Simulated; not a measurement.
# V6Er2B2, PBE: a self-consistent calculation at fixed positions

Program: an electronic-structure code (development build), plane waves with its own PAW datasets. The cell is a known structure type with other elements put in, at an estimated volume. It was generated, and needn't be a real material.

## Input

Lengths are in Å, energies in eV and positions fractional. Keys for the starting density, mixing and convergence are left out.

```yaml
crystal:
  lattice:
    - [4.14374151, 0.0, 0.0]
    - [0.0, 8.28748302, 0.0]
    - [0.0, 0.0, 4.14374151]
  atoms:
    - { symbol: V, position: [0.0, 0.25, 0.5] }
    - { symbol: V, position: [0.0, 0.75, 0.5] }
    - { symbol: V, position: [0.5, 0.0, 0.5] }
    - { symbol: V, position: [0.5, 0.5, 0.5] }
    - { symbol: V, position: [0.5, 0.25, 0.0] }
    - { symbol: V, position: [0.5, 0.75, 0.0] }
    - { symbol: Er, position: [0.0, 0.0, 0.0] }
    - { symbol: Er, position: [0.0, 0.5, 0.0] }
    - { symbol: B, position: [0.5, 0.25, 0.5] }
    - { symbol: B, position: [0.5, 0.75, 0.5] }
kpoints:
  mp_grid: { grid: [4, 2, 4], shift: [0.0, 0.0, 0.0] }
magnetization:
  spin_polarized: true
scf:
  occupations: { method: fermi_dirac }
hamiltonian:
  pseudopotentials: { kind: paw }
  xc: pbe
basis:
  ecutwfc: 420
```

## Result

- Free energy: -41958.1486 eV per cell, -4195.8149 eV per atom (its zero depends on the PAW datasets)
- Energy extrapolated to zero smearing: -41957.8649 eV per cell
- Valence electrons: 128
- k-points at the start of the run: 20 (the crystal's symmetry wasn't imposed)
- Spin: collinear
- Total spin moment of the cell: about 4.9 μB

Electrons near each atom are the smooth valence density's integral over a sphere (radii in Å: V 1.40, Er 1.40, B 1.15). The spheres may overlap, only waves up to 11 Å⁻¹ are summed, and the values aren't ionic charges. The spin moments are the program's own, from other spheres that don't overlap.

| Atom | Electrons | Spin moment, μB |
|---|---|---|
| V 1 | 12.47 | -0.49 |
| V 2 | 12.47 | 0.44 |
| V 3 | 12.47 | -0.12 |
| V 4 | 12.47 | -0.12 |
| V 5 | 12.47 | 0.44 |
| V 6 | 12.47 | -0.49 |
| Er 7 | 20.22 | 2.67 |
| Er 8 | 20.22 | 2.67 |
| B 9 | 3.43 | 0.01 |
| B 10 | 3.43 | 0.01 |

Long-wave Fourier components of the smooth valence density, as its integral over the cell times exp(-iG·r), in electrons:

| h k l | d, Å | Re | Im |
|---|---|---|---|
| 0 0 1 | 4.144 | 10.0 | 0.00 |
| 0 2 0 | 4.144 | 10.0 | 0.00 |
| 1 0 0 | 4.144 | 10.0 | 0.00 |
| 0 2 1 | 2.930 | 15.0 | 0.00 |
| 0 2 -1 | 2.930 | 15.0 | 0.00 |
| 1 0 1 | 2.930 | 15.0 | 0.00 |
| 1 0 -1 | 2.930 | 15.0 | 0.00 |
| 1 2 0 | 2.930 | 15.0 | 0.00 |
| 1 -2 0 | 2.930 | 15.0 | 0.00 |
| 1 2 1 | 2.392 | 63.5 | 0.00 |
| 1 2 -1 | 2.392 | 63.5 | 0.00 |
| 1 -2 1 | 2.392 | 63.5 | 0.00 |
| 1 -2 -1 | 2.392 | 63.5 | 0.00 |
| 0 0 2 | 2.072 | 57.7 | 0.00 |

This state isn't known to be the ground state. An open f shell has many self-consistent states, and a run often ends in a higher one.
